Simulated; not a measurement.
# TiHf, a composed functional: a self-consistent calculation at fixed positions

Program: an electronic-structure code (development build), plane waves with its own PAW datasets. The cell is a known structure type with other elements put in, then strained and with its atoms displaced. It was generated, and needn't be a real material.

## Input

Lengths are in Å, energies in eV and positions fractional. Keys for the starting density, mixing and convergence are left out.

```yaml
crystal:
  lattice:
    - [3.253237, -0.007685, -0.04301]
    - [-0.007685, 3.280066, 0.011959]
    - [-0.04301, 0.011959, 3.284958]
  atoms:
    - { symbol: Ti, position: [0.52908, 0.490205, 0.491054] }
    - { symbol: Hf, position: [0.996882, 0.045097, 0.989284] }
kpoints:
  mp_grid: { grid: [6, 6, 6], shift: [0.0, 0.0, 0.0] }
magnetization:
  spin_polarized: false
scf:
  occupations: { method: fermi_dirac }
  lower_state_search: "off"
hamiltonian:
  pseudopotentials: { kind: paw }
  xc: { exchange: { rpw86: 0.37, slater: 0.63 }, correlation: pbe }
basis:
  ecutwfc: 420
```

## Result

- Free energy: -18002.4692 eV per cell, -9001.2346 eV per atom (its zero depends on the PAW datasets)
- Energy extrapolated to zero smearing: -18002.4136 eV per cell
- Valence electrons: 38
- k-points at the start of the run: 112
- Spin: not polarised

Electrons near each atom are the smooth valence density's integral over a sphere (radii in Å: Ti 1.40, Hf 1.40). The spheres may overlap, only waves up to 11 Å⁻¹ are summed, and the values aren't ionic charges.

| Atom | Electrons |
|---|---|
| Ti 1 | 11.19 |
| Hf 2 | 24.30 |

Long-wave Fourier components of the smooth valence density, as its integral over the cell times exp(-iG·r), in electrons:

| h k l | d, Å | Re | Im |
|---|---|---|---|
| 0 0 1 | 3.284 | 10.6 | 0.80 |
| 0 1 0 | 3.280 | 9.86 | -5.66 |
| 1 0 0 | 3.252 | 10.7 | 1.79 |
| 1 0 -1 | 2.342 | 19.9 | -2.05 |
| 0 1 1 | 2.329 | 19.6 | -2.37 |
| 1 -1 0 | 2.315 | 19.0 | 2.83 |
| 0 1 -1 | 2.312 | 18.9 | -4.82 |
| 1 1 0 | 2.304 | 19.2 | -4.35 |
| 1 0 1 | 2.281 | 19.4 | 0.50 |
| 1 -1 -1 | 1.914 | 6.86 | 3.98 |
| 1 1 -1 | 1.898 | 6.37 | -2.90 |
| 1 1 1 | 1.874 | 6.60 | -1.89 |
| 1 -1 1 | 1.871 | 6.12 | 4.82 |
| 0 0 2 | 1.642 | 12.7 | 1.65 |

This state isn't known to be the ground state.
